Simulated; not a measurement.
# Ag2Ge2CaZnIn2F4, PBE: a self-consistent calculation at fixed positions

Program: an electronic-structure code (development build), plane waves with its own PAW datasets. The cell is a stack of two films. It was generated, and needn't be a real material.

## Input

Lengths are in Å, energies in eV and positions fractional. Keys for the starting density, mixing and convergence are left out.

```yaml
crystal:
  lattice:
    - [4.487998, 0.085544, -0.029506]
    - [-2.138862, 5.556734, 0.001743]
    - [-0.057362, -0.020578, 8.797243]
  atoms:
    - { symbol: Ag, position: [0.827205, 0.337017, 0.106379] }
    - { symbol: Ag, position: [0.397241, 0.497688, 0.320804] }
    - { symbol: Ge, position: [0.760769, 0.230824, 0.374962] }
    - { symbol: Ge, position: [0.43894, 0.591902, 0.044621] }
    - { symbol: Ca, position: [0.087961, 0.917654, 0.212737] }
    - { symbol: Zn, position: [0.644265, 0.127123, 0.59452] }
    - { symbol: In, position: [0.289494, 0.34918, 0.857816] }
    - { symbol: In, position: [0.9898, 0.76033, 0.735792] }
    - { symbol: F, position: [0.372463, 0.015594, 0.804929] }
    - { symbol: F, position: [0.073852, 0.436017, 0.655062] }
    - { symbol: F, position: [0.752913, 0.85651, 0.53339] }
    - { symbol: F, position: [0.643144, 0.648996, 0.929456] }
kpoints:
  mp_grid: { grid: [4, 3, 2], shift: [0.5, 0.5, 0.0] }
magnetization:
  spin_polarized: false
scf:
  occupations: { method: fermi_dirac, width: 0.1475 }
  lower_state_search: "off"
hamiltonian:
  pseudopotentials: { kind: paw }
  xc: pbe
basis:
  ecutwfc: 420
```

## Result

- Free energy: -43322.4050 eV per cell, -3610.2004 eV per atom (its zero depends on the PAW datasets)
- Energy extrapolated to zero smearing: -43322.2693 eV per cell
- Valence electrons: 142
- k-points at the start of the run: 12
- Spin: not polarised

Electrons near each atom are the smooth valence density's integral over a sphere (radii in Å: Ag 1.40, Ge 1.40, Ca 1.40, Zn 1.40, In 1.40, F 0.96). The spheres may overlap, only waves up to 11 Å⁻¹ are summed, and the values aren't ionic charges.

| Atom | Electrons |
|---|---|
| Ag 1 | 18.18 |
| Ag 2 | 18.07 |
| Ge 3 | 13.25 |
| Ge 4 | 16.52 |
| Ca 5 | 8.38 |
| Zn 6 | 11.69 |
| In 7 | 11.90 |
| In 8 | 11.65 |
| F 9 | 6.76 |
| F 10 | 6.70 |
| F 11 | 6.70 |
| F 12 | 7.45 |

Long-wave Fourier components of the smooth valence density, as its integral over the cell times exp(-iG·r), in electrons:

| h k l | d, Å | Re | Im |
|---|---|---|---|
| 0 0 1 | 8.797 | 6.72 | -5.43 |
| 0 1 0 | 5.596 | -24.8 | -14.7 |
| 0 1 -1 | 4.731 | -8.23 | -9.63 |
| 0 1 1 | 4.713 | -31.7 | 20.8 |
| 0 0 2 | 4.398 | -8.29 | -1.95 |
| 1 0 0 | 4.219 | -10.2 | 10.6 |
| 1 -1 0 | 4.110 | -0.84 | 12.3 |
| 1 0 -1 | 3.825 | -12.1 | -18.1 |
| 1 0 1 | 3.784 | 4.58 | -5.80 |
| 1 -1 -1 | 3.739 | 0.98 | -4.46 |
| 1 -1 1 | 3.709 | 22.9 | -3.61 |
| 0 1 -2 | 3.465 | -5.91 | 4.73 |
| 0 1 2 | 3.451 | -1.40 | -7.93 |
| 1 0 -2 | 3.066 | -30.8 | 40.5 |

This state isn't known to be the ground state.
